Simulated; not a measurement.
# CuCoP2O6, a composed functional: a self-consistent calculation at fixed positions

Program: an electronic-structure code (development build), plane waves with its own PAW datasets. The cell is a crystal's, with a point defect. It was generated, and needn't be a real material.

## Input

Lengths are in Å, energies in eV and positions fractional. Keys for the starting density, mixing and convergence are left out.

```yaml
crystal:
  lattice:
    - [1.57145, -4.072231, 0.056928]
    - [2.741795, 2.120176, 4.171996]
    - [-2.541688, -2.15917, 4.080627]
  atoms:
    - { symbol: Cu, position: [0.688873, 0.908072, 0.522065], spin: 1.0 }
    - { symbol: Co, position: [0.721803, 0.28044, 0.927181], spin: -3.0 }
    - { symbol: P, position: [0.332073, 0.394334, 0.396866], spin: 0.0 }
    - { symbol: P, position: [0.097335, 0.798485, 0.007331], spin: 0.0 }
    - { symbol: O, position: [0.060742, 0.240535, 0.570142], spin: 0.0 }
    - { symbol: O, position: [0.441956, 0.230292, 0.262303], spin: 0.0 }
    - { symbol: O, position: [0.575336, 0.543095, 0.559041], spin: 0.0 }
    - { symbol: O, position: [0.238165, 0.521943, 0.162918], spin: 0.0 }
    - { symbol: O, position: [0.455814, 0.01509, 0.806073], spin: 0.0 }
    - { symbol: O, position: [0.928867, 0.955378, 0.14894], spin: 0.0 }
kpoints:
  mp_grid: { grid: [4, 4, 4], shift: [0.0, 0.5, 0.0] }
magnetization:
  spin_polarized: true
scf:
  occupations: { method: fermi_dirac }
hamiltonian:
  pseudopotentials: { kind: paw }
  xc:
    exchange: { pbe: { weight: 1.0, kappa: 1.162, mu: 0.2667 } }
    correlation: { pbe: 1.0 }
total_charge: 1
basis:
  ecutwfc: 420
```

## Result

- Free energy: -16764.3725 eV per cell, -1676.4372 eV per atom (its zero depends on the PAW datasets)
- Energy extrapolated to zero smearing: -16764.3159 eV per cell
- Valence electrons: 81
- k-points at the start of the run: 32
- Spin: collinear
- Total spin moment of the cell: about -1.5 μB

Electrons near each atom are the smooth valence density's integral over a sphere (radii in Å: Cu 1.40, Co 1.39, P 1.39, O 0.95). The spheres may overlap, only waves up to 11 Å⁻¹ are summed, and the values aren't ionic charges. The spin moments are the program's own, from other spheres that don't overlap.

| Atom | Electrons | Spin moment, μB |
|---|---|---|
| Cu 1 | 18.75 | 0.61 |
| Co 2 | 16.24 | -2.29 |
| P 3 | 11.79 | 0.00 |
| P 4 | 6.82 | 0.03 |
| O 5 | 6.11 | 0.01 |
| O 6 | 6.19 | -0.02 |
| O 7 | 5.70 | 0.08 |
| O 8 | 5.98 | 0.03 |
| O 9 | 5.71 | 0.09 |
| O 10 | 5.97 | 0.06 |

Long-wave Fourier components of the smooth valence density, as its integral over the cell times exp(-iG·r), in electrons:

| h k l | d, Å | Re | Im |
|---|---|---|---|
| 0 1 0 | 5.188 | 10.8 | -12.0 |
| 0 0 1 | 4.994 | -5.37 | 1.84 |
| 1 0 0 | 4.151 | -12.2 | 19.2 |
| 0 1 1 | 4.123 | -4.27 | -7.61 |
| 1 0 1 | 3.701 | -4.26 | -8.72 |
| 1 -1 0 | 3.667 | -0.67 | 11.6 |
| 0 1 -1 | 3.233 | -9.70 | -16.3 |
| 1 -1 1 | 3.046 | -19.7 | -31.5 |
| 1 1 1 | 2.981 | 36.8 | 1.37 |
| 1 1 0 | 2.936 | 0.26 | 13.6 |
| 1 -1 -1 | 2.873 | -19.6 | -9.26 |
| 1 0 -1 | 2.849 | 16.6 | 0.32 |
| 0 2 0 | 2.594 | 0.75 | 15.0 |
| 0 2 1 | 2.566 | -11.1 | -8.72 |

This state isn't known to be the ground state.
